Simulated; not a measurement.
# N4Be4Ca2, a composed functional: a self-consistent calculation at fixed positions

Program: an electronic-structure code (development build), plane waves with its own PAW datasets. The cell is a crystal's, with a point defect. It was generated, and needn't be a real material.

## Input

Lengths are in Å, energies in eV and positions fractional. Keys for the starting density, mixing and convergence are left out.

```yaml
crystal:
  lattice:
    - [-2.812989, 2.774934, 3.452449]
    - [2.804724, -2.778233, 3.448435]
    - [2.817905, 2.783149, -3.455116]
  atoms:
    - { symbol: "N", position: [0.347168, 0.844351, 0.176786] }
    - { symbol: "N", position: [0.83729, 0.655856, 0.501278] }
    - { symbol: "N", position: [0.686626, 0.166612, 0.847253] }
    - { symbol: Be, position: [0.181966, 0.336687, 0.50746] }
    - { symbol: Be, position: [0.894132, 0.387014, 0.26328] }
    - { symbol: Be, position: [0.379107, 0.118526, 0.498023] }
    - { symbol: Be, position: [0.114054, 0.633863, 0.75717] }
    - { symbol: "N", position: [0.619132, 0.883814, 0.495327] }
    - { symbol: Ca, position: [0.23466, 0.238247, 0.988987] }
    - { symbol: Ca, position: [0.753266, 0.757576, 0.009078] }
kpoints:
  mp_grid: { grid: [4, 4, 5], shift: [0.5, 0.5, 0.5] }
magnetization:
  spin_polarized: false
scf:
  occupations: { method: fermi_dirac }
  lower_state_search: "off"
hamiltonian:
  pseudopotentials: { kind: paw }
  xc:
    exchange: { pbe: { weight: 1.0, kappa: 0.535, mu: 0.165 } }
    correlation: { pbe: { weight: 1.0, beta: 0.0752 } }
basis:
  ecutwfc: 420
```

## Result

- Free energy: -5471.3476 eV per cell, -547.1348 eV per atom (its zero depends on the PAW datasets)
- Energy extrapolated to zero smearing: -5471.2727 eV per cell
- Valence electrons: 48
- k-points at the start of the run: 40
- Spin: not polarised

Electrons near each atom are the smooth valence density's integral over a sphere (radii in Å: N 1.02, Be 1.31, Ca 1.40). The spheres may overlap, only waves up to 11 Å⁻¹ are summed, and the values aren't ionic charges.

| Atom | Electrons |
|---|---|
| N 1 | 5.03 |
| N 2 | 4.91 |
| N 3 | 4.91 |
| Be 4 | 2.83 |
| Be 5 | 3.59 |
| Be 6 | 3.60 |
| Be 7 | 3.68 |
| N 8 | 4.88 |
| Ca 9 | 8.62 |
| Ca 10 | 8.61 |

Long-wave Fourier components of the smooth valence density, as the integral over the cell of the density times exp(-iG·r), in electrons:

| h k l | d, Å | Re | Im |
|---|---|---|---|
| 1 0 -1 | 4.364 | 3.55 | -4.55 |
| 0 1 0 | 4.354 | 4.44 | 4.09 |
| 0 1 -1 | 4.331 | -3.06 | -4.19 |
| 1 0 0 | 4.327 | -2.37 | 4.64 |
| 0 0 1 | 3.956 | 7.57 | -0.26 |
| 1 -1 0 | 3.949 | 5.79 | 0.99 |
| 1 1 -1 | 3.450 | 5.56 | -1.15 |
| 1 -1 -1 | 2.811 | 6.05 | 0.06 |
| 1 -1 1 | 2.779 | 5.77 | 0.76 |
| 1 1 -2 | 2.603 | -13.3 | -0.30 |
| 2 0 -1 | 2.600 | -14.9 | 0.13 |
| 1 1 0 | 2.597 | -13.6 | -0.94 |
| 0 2 -1 | 2.597 | -15.6 | -0.08 |
| 1 0 -2 | 2.361 | 3.96 | 4.01 |

This state isn't known to be the ground state.
